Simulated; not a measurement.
# Pb2Be4O8, a composed functional: a self-consistent calculation at fixed positions

Program: an electronic-structure code (development build), plane waves with its own PAW datasets. The cell is a known structure type with other elements put in, then strained and with its atoms displaced. It was generated, and needn't be a real material.

## Input

Lengths are in Å, energies in eV and positions fractional. Keys for the starting density, mixing and convergence are left out.

```yaml
crystal:
  lattice:
    - [2.580298, -0.016166, 4.076665]
    - [-0.174586, 7.620495, 0.080301]
    - [-2.369003, 0.092574, 4.166445]
  atoms:
    - { symbol: Pb, position: [0.905292, 0.752815, 0.01386] }
    - { symbol: Pb, position: [0.075206, 0.240322, 0.940593] }
    - { symbol: Be, position: [0.683273, 0.939725, 0.644329] }
    - { symbol: Be, position: [0.360938, 0.049926, 0.271255] }
    - { symbol: Be, position: [0.305048, 0.4448, 0.308203] }
    - { symbol: Be, position: [0.687372, 0.547164, 0.663186] }
    - { symbol: O, position: [0.649093, 0.933934, 0.028488] }
    - { symbol: O, position: [0.618176, 0.568242, 0.004598] }
    - { symbol: O, position: [0.009686, 0.975697, 0.355367] }
    - { symbol: O, position: [0.964472, 0.494507, 0.383087] }
    - { symbol: O, position: [0.395248, 0.065628, 0.648192] }
    - { symbol: O, position: [0.395144, 0.398655, 0.578287] }
    - { symbol: O, position: [0.405936, 0.268359, 0.17024] }
    - { symbol: O, position: [0.6314, 0.757673, 0.519985] }
kpoints:
  mp_grid: { grid: [4, 3, 4], shift: [0.0, 0.5, 0.0] }
magnetization:
  spin_polarized: false
scf:
  occupations: { method: fermi_dirac }
  lower_state_search: "off"
hamiltonian:
  pseudopotentials: { kind: paw }
  xc: { exchange: { pbe: 0.11, rpbe: 0.89 }, correlation: lyp }
basis:
  ecutwfc: 420
```

## Result

- Free energy: -28740.6787 eV per cell, -2052.9056 eV per atom (its zero depends on the PAW datasets)
- Energy extrapolated to zero smearing: -28740.5905 eV per cell
- Valence electrons: 84
- k-points at the start of the run: 26
- Spin: not polarised

Electrons near each atom are the smooth valence density's integral over a sphere (radii in Å: Pb 1.40, Be 1.31, O 0.95). The spheres may overlap, only waves up to 11 Å⁻¹ are summed, and the values aren't ionic charges.

| Atom | Electrons |
|---|---|
| Pb 1 | 12.47 |
| Pb 2 | 12.05 |
| Be 3 | 4.46 |
| Be 4 | 3.70 |
| Be 5 | 5.17 |
| Be 6 | 4.63 |
| O 7 | 5.92 |
| O 8 | 5.85 |
| O 9 | 5.74 |
| O 10 | 5.81 |
| O 11 | 5.71 |
| O 12 | 5.71 |
| O 13 | 5.74 |
| O 14 | 5.72 |

Long-wave Fourier components of the smooth valence density, as its integral over the cell times exp(-iG·r), in electrons:

| h k l | d, Å | Re | Im |
|---|---|---|---|
| 0 1 0 | 7.614 | 1.16 | -0.27 |
| 1 0 0 | 4.257 | 2.11 | 4.33 |
| 0 0 1 | 4.226 | 9.92 | -3.67 |
| 1 0 1 | 4.122 | 11.6 | 1.08 |
| 0 2 0 | 3.807 | -3.75 | 3.95 |
| 0 1 1 | 3.774 | 3.67 | 1.82 |
| 1 -1 0 | 3.762 | 23.4 | -2.77 |
| 1 1 0 | 3.671 | -21.3 | 1.28 |
| 1 1 1 | 3.655 | 1.99 | -2.34 |
| 0 1 -1 | 3.621 | -0.24 | -0.58 |
| 1 -1 1 | 3.596 | 3.66 | 0.30 |
| 0 2 1 | 2.900 | -11.6 | -6.34 |
| 1 -2 0 | 2.879 | -4.96 | 1.21 |
| 1 2 1 | 2.824 | -18.3 | -4.18 |

This state isn't known to be the ground state.
